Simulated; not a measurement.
# V2F4, r2SCAN: a self-consistent calculation at fixed positions

Program: an electronic-structure code (development build), plane waves with its own PAW datasets. The cell is a known structure type with other elements put in, at an estimated volume. It was generated, and needn't be a real material.

## Input

Lengths are in Å, energies in eV and positions fractional. Keys for the starting density, mixing and convergence are left out.

```yaml
crystal:
  lattice:
    - [5.04577824, 0.0, 0.0]
    - [0.0, 5.04577824, 0.0]
    - [0.0, 0.0, 3.31685078]
  atoms:
    - { symbol: V, position: [0.0, 0.0, 0.0], spin: 2.0 }
    - { symbol: V, position: [0.5, 0.5, 0.5], spin: 2.0 }
    - { symbol: F, position: [0.304, 0.304, 0.0] }
    - { symbol: F, position: [0.696, 0.696, 0.0] }
    - { symbol: F, position: [0.804, 0.196, 0.5] }
    - { symbol: F, position: [0.196, 0.804, 0.5] }
kpoints:
  mp_grid: { grid: [4, 4, 5], shift: [0.5, 0.5, 0.0] }
magnetization:
  spin_polarized: true
scf:
  occupations: { method: fermi_dirac, width: 0.0268 }
hamiltonian:
  pseudopotentials: { kind: paw }
  xc: r2scan
basis:
  ecutwfc: 500
```

## Result

- Free energy: -9079.4167 eV per cell, -1513.2361 eV per atom (its zero depends on the PAW datasets)
- Energy extrapolated to zero smearing: -9079.4167 eV per cell
- Valence electrons: 54
- k-points at the start of the run: 9
- Spin: collinear
- Total spin moment of the cell: about 6.0 μB

Electrons near each atom are the smooth valence density's integral over a sphere (radii in Å: V 1.40, F 0.96). The spheres may overlap, only waves up to 11 Å⁻¹ are summed, and the values aren't ionic charges. The spin moments are the program's own, from other spheres that don't overlap.

| Atom | Electrons | Spin moment, μB |
|---|---|---|
| V 1 | 11.87 | 2.37 |
| V 2 | 11.87 | 2.37 |
| F 3 | 6.74 | 0.02 |
| F 4 | 6.74 | 0.02 |
| F 5 | 6.74 | 0.02 |
| F 6 | 6.74 | 0.02 |

Long-wave Fourier components of the smooth valence density, as its integral over the cell times exp(-iG·r), in electrons:

| h k l | d, Å | Re | Im |
|---|---|---|---|
| 1 1 0 | 3.568 | 21.0 | 0.00 |
| 1 -1 0 | 3.568 | 21.0 | 0.00 |
| 0 1 1 | 2.772 | 8.84 | 0.00 |
| 0 1 -1 | 2.772 | 8.84 | 0.00 |
| 1 0 1 | 2.772 | 8.84 | 0.00 |
| 1 0 -1 | 2.772 | 8.84 | 0.00 |
| 0 2 0 | 2.523 | -0.58 | 0.00 |
| 2 0 0 | 2.523 | -0.58 | 0.00 |
| 1 1 1 | 2.429 | -17.1 | 0.00 |
| 1 1 -1 | 2.429 | -17.1 | 0.00 |
| 1 -1 1 | 2.429 | 17.1 | 0.00 |
| 1 -1 -1 | 2.429 | 17.1 | 0.00 |
| 1 2 0 | 2.256 | 10.7 | 0.00 |
| 1 -2 0 | 2.256 | -10.7 | 0.00 |

This state isn't known to be the ground state.
